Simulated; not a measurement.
# O8Zn4Sr4, r2SCAN: a self-consistent calculation at fixed positions

Program: an electronic-structure code (development build), plane waves with its own PAW datasets. The cell is strained, with displaced atoms. It was generated, and needn't be a real material.

## Input

Lengths are in Å, energies in eV and positions fractional. Keys for the starting density, mixing and convergence are left out.

```yaml
crystal:
  lattice:
    - [3.279266, -0.03778, -0.003595]
    - [-0.065861, 5.640772, 0.025623]
    - [-0.012203, 0.049886, 11.308127]
  atoms:
    - { symbol: O, position: [0.264849, 0.256765, 0.465353] }
    - { symbol: O, position: [0.760778, 0.261496, 0.951173] }
    - { symbol: O, position: [0.747047, 0.759856, 0.544561] }
    - { symbol: O, position: [0.246941, 0.74284, 0.041735] }
    - { symbol: Zn, position: [0.280988, 0.783513, 0.627312] }
    - { symbol: Zn, position: [0.767173, 0.695754, 0.133192] }
    - { symbol: Zn, position: [0.719672, 0.205094, 0.360925] }
    - { symbol: Zn, position: [0.238453, 0.302603, 0.871076] }
    - { symbol: O, position: [0.229542, 0.038633, 0.751189] }
    - { symbol: O, position: [0.768555, 0.450613, 0.235515] }
    - { symbol: O, position: [0.750147, 0.951249, 0.255505] }
    - { symbol: O, position: [0.198223, 0.543805, 0.751914] }
    - { symbol: Sr, position: [0.232986, 0.201408, 0.130598] }
    - { symbol: Sr, position: [0.725418, 0.29501, 0.642496] }
    - { symbol: Sr, position: [0.754693, 0.809342, 0.870766] }
    - { symbol: Sr, position: [0.235577, 0.712832, 0.362515] }
kpoints:
  mp_grid: { grid: [6, 3, 2], shift: [0.5, 0.5, 0.0] }
magnetization:
  spin_polarized: false
scf:
  occupations: { method: gaussian, width: 0.2644 }
  lower_state_search: "off"
hamiltonian:
  pseudopotentials: { kind: paw }
  xc: r2scan
basis:
  ecutwfc: 500
```

## Result

- Free energy: -32086.9909 eV per cell, -2005.4369 eV per atom (its zero depends on the PAW datasets)
- Energy extrapolated to zero smearing: -32086.9909 eV per cell
- Valence electrons: 136
- k-points at the start of the run: 18
- Spin: not polarised

Electrons near each atom are the smooth valence density's integral over a sphere (radii in Å: O 0.95, Zn 1.40, Sr 1.40). The spheres may overlap, only waves up to 11 Å⁻¹ are summed, and the values aren't ionic charges.

| Atom | Electrons |
|---|---|
| O 1 | 5.65 |
| O 2 | 5.75 |
| O 3 | 5.73 |
| O 4 | 5.71 |
| Zn 5 | 12.18 |
| Zn 6 | 12.32 |
| Zn 7 | 11.98 |
| Zn 8 | 12.29 |
| O 9 | 5.77 |
| O 10 | 5.82 |
| O 11 | 5.80 |
| O 12 | 5.78 |
| Sr 13 | 8.17 |
| Sr 14 | 8.19 |
| Sr 15 | 8.17 |
| Sr 16 | 8.16 |

Long-wave Fourier components of the smooth valence density, as the integral over the cell of the density times exp(-iG·r), in electrons:

| h k l | d, Å | Re | Im |
|---|---|---|---|
| 0 0 1 | 11.308 | 1.43 | 0.06 |
| 0 0 2 | 5.654 | -10.7 | -0.64 |
| 0 1 0 | 5.639 | -1.12 | 0.22 |
| 0 1 1 | 5.065 | -3.24 | -1.55 |
| 0 1 -1 | 5.029 | -4.21 | -0.80 |
| 0 1 2 | 4.011 | 22.9 | 3.34 |
| 0 1 -2 | 3.975 | -23.4 | -1.12 |
| 0 0 3 | 3.769 | -0.35 | 2.80 |
| 1 0 0 | 3.279 | 1.19 | 0.24 |
| 1 0 -1 | 3.151 | -19.1 | 0.30 |
| 1 0 1 | 3.147 | 28.9 | 0.93 |
| 0 1 3 | 3.147 | 4.19 | 0.64 |
| 0 1 -3 | 3.121 | 4.65 | -0.25 |
| 1 -1 0 | 2.863 | -2.75 | -0.41 |

This state isn't known to be the ground state.
